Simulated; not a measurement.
# Nb2S2C, PBE: a self-consistent calculation at fixed positions

Program: an electronic-structure code (development build), plane waves with its own PAW datasets. The cell is disordered. It was generated, and needn't be a real material.

## Input

Lengths are in Å, energies in eV and positions fractional. Keys for the starting density, mixing and convergence are left out.

```yaml
crystal:
  lattice:
    - [5.288368, 0.314786, -0.403541]
    - [-0.672112, 4.30708, 1.040017]
    - [-0.72064, 0.654617, 3.926898]
  atoms:
    - { symbol: Nb, position: [0.279798, 0.019351, 0.206038] }
    - { symbol: Nb, position: [0.846084, 0.072514, 0.542901] }
    - { symbol: S, position: [0.472347, 0.414831, 0.563241] }
    - { symbol: S, position: [0.520156, 0.6862, 0.956626] }
    - { symbol: C, position: [0.026373, 0.51603, 0.758771] }
kpoints:
  mp_grid: { grid: [4, 5, 5], shift: [0.0, 0.0, 0.5] }
magnetization:
  spin_polarized: false
scf:
  occupations: { method: cold, width: 0.0722 }
  lower_state_search: "off"
hamiltonian:
  pseudopotentials: { kind: paw }
  xc: pbe
basis:
  ecutwfc: 420
```

## Result

- Free energy: -11154.9523 eV per cell, -2230.9905 eV per atom (its zero depends on the PAW datasets)
- Energy extrapolated to zero smearing: -11154.9519 eV per cell
- Valence electrons: 42
- k-points at the start of the run: 51
- Spin: not polarised

Electrons near each atom are the smooth valence density's integral over a sphere (radii in Å: Nb 1.40, S 1.32, C 1.06). The spheres may overlap, only waves up to 11 Å⁻¹ are summed, and the values aren't ionic charges.

| Atom | Electrons |
|---|---|
| Nb 1 | 11.17 |
| Nb 2 | 11.08 |
| S 3 | 5.48 |
| S 4 | 5.43 |
| C 5 | 3.29 |

Long-wave Fourier components of the smooth valence density, as its integral over the cell times exp(-iG·r), in electrons:

| h k l | d, Å | Re | Im |
|---|---|---|---|
| 1 0 0 | 5.155 | -1.68 | -2.38 |
| 0 1 0 | 4.092 | 9.07 | -3.10 |
| 0 0 1 | 3.607 | -5.26 | -0.61 |
| 0 1 1 | 3.470 | -3.84 | -2.18 |
| 1 0 -1 | 3.312 | 3.80 | -10.1 |
| 1 -1 0 | 3.226 | 2.27 | 1.49 |
| 1 -1 -1 | 3.225 | 6.92 | -5.17 |
| 1 1 0 | 3.185 | 4.46 | -3.51 |
| 1 0 1 | 2.694 | -10.0 | -3.08 |
| 1 1 1 | 2.624 | -12.7 | -5.27 |
| 2 0 0 | 2.578 | -1.66 | 6.77 |
| 2 0 -1 | 2.352 | -0.33 | -11.1 |
| 2 -1 -1 | 2.328 | 2.37 | -5.20 |
| 0 1 -1 | 2.294 | -2.14 | 9.20 |

This state isn't known to be the ground state.
